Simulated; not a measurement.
# Sn2Zn2P4, r2SCAN: a self-consistent calculation at fixed positions

Program: an electronic-structure code (development build), plane waves with its own PAW datasets. The cell is a known structure type with other elements put in, at an estimated volume. It was generated, and needn't be a real material.

## Input

Lengths are in Å, energies in eV and positions fractional. Keys for the starting density, mixing and convergence are left out.

```yaml
crystal:
  lattice:
    - [0.0, 5.652506, 0.0]
    - [5.652506, 0.0, 0.0]
    - [2.826253, 2.826253, -5.569685]
  atoms:
    - { symbol: Sn, position: [0.5, 0.5, 0.0] }
    - { symbol: Sn, position: [0.25, 0.75, 0.5] }
    - { symbol: Zn, position: [0.0, 0.0, 0.0] }
    - { symbol: Zn, position: [0.75, 0.25, 0.5] }
    - { symbol: P, position: [0.375, 0.389, 0.75] }
    - { symbol: P, position: [0.611, 0.125, 0.25] }
    - { symbol: P, position: [0.875, 0.861, 0.75] }
    - { symbol: P, position: [0.139, 0.625, 0.25] }
kpoints:
  mp_grid: { grid: [4, 4, 3], shift: [0.0, 0.0, 0.5] }
magnetization:
  spin_polarized: false
scf:
  occupations: { method: fermi_dirac }
  lower_state_search: "off"
hamiltonian:
  pseudopotentials: { kind: paw }
  xc: r2scan
total_charge: -1
basis:
  ecutwfc: 500
```

## Result

- Free energy: -21757.2357 eV per cell, -2719.6545 eV per atom (its zero depends on the PAW datasets)
- Energy extrapolated to zero smearing: -21757.1739 eV per cell
- Valence electrons: 73
- k-points at the start of the run: 17
- Spin: not polarised

Electrons near each atom are the smooth valence density's integral over a sphere (radii in Å: Sn 1.40, Zn 1.40, P 1.39). The spheres may overlap, only waves up to 11 Å⁻¹ are summed, and the values aren't ionic charges.

| Atom | Electrons |
|---|---|
| Sn 1 | 12.64 |
| Sn 2 | 12.64 |
| Zn 3 | 11.29 |
| Zn 4 | 11.29 |
| P 5 | 4.80 |
| P 6 | 4.80 |
| P 7 | 4.80 |
| P 8 | 4.80 |

Long-wave Fourier components of the smooth valence density, as its integral over the cell times exp(-iG·r), in electrons:

| h k l | d, Å | Re | Im |
|---|---|---|---|
| 0 1 0 | 5.041 | -1.20 | 1.20 |
| 0 1 1 | 5.041 | -1.21 | -1.21 |
| 1 0 0 | 5.041 | -1.20 | -1.20 |
| 1 0 1 | 5.041 | -1.21 | 1.21 |
| 1 1 0 | 3.247 | 34.9 | 8.55 |
| 1 1 2 | 3.247 | 34.9 | -8.56 |
| 1 -1 1 | 3.247 | 34.9 | 8.55 |
| 1 -1 -1 | 3.247 | 34.9 | -8.55 |
| 0 1 2 | 3.103 | 0.51 | -0.51 |
| 0 1 -1 | 3.103 | 0.51 | 0.51 |
| 1 0 2 | 3.103 | 0.51 | 0.51 |
| 1 0 -1 | 3.103 | 0.51 | -0.51 |
| 0 2 1 | 2.826 | 25.5 | 0.00 |
| 2 0 1 | 2.826 | 25.5 | 0.00 |

This state isn't known to be the ground state.
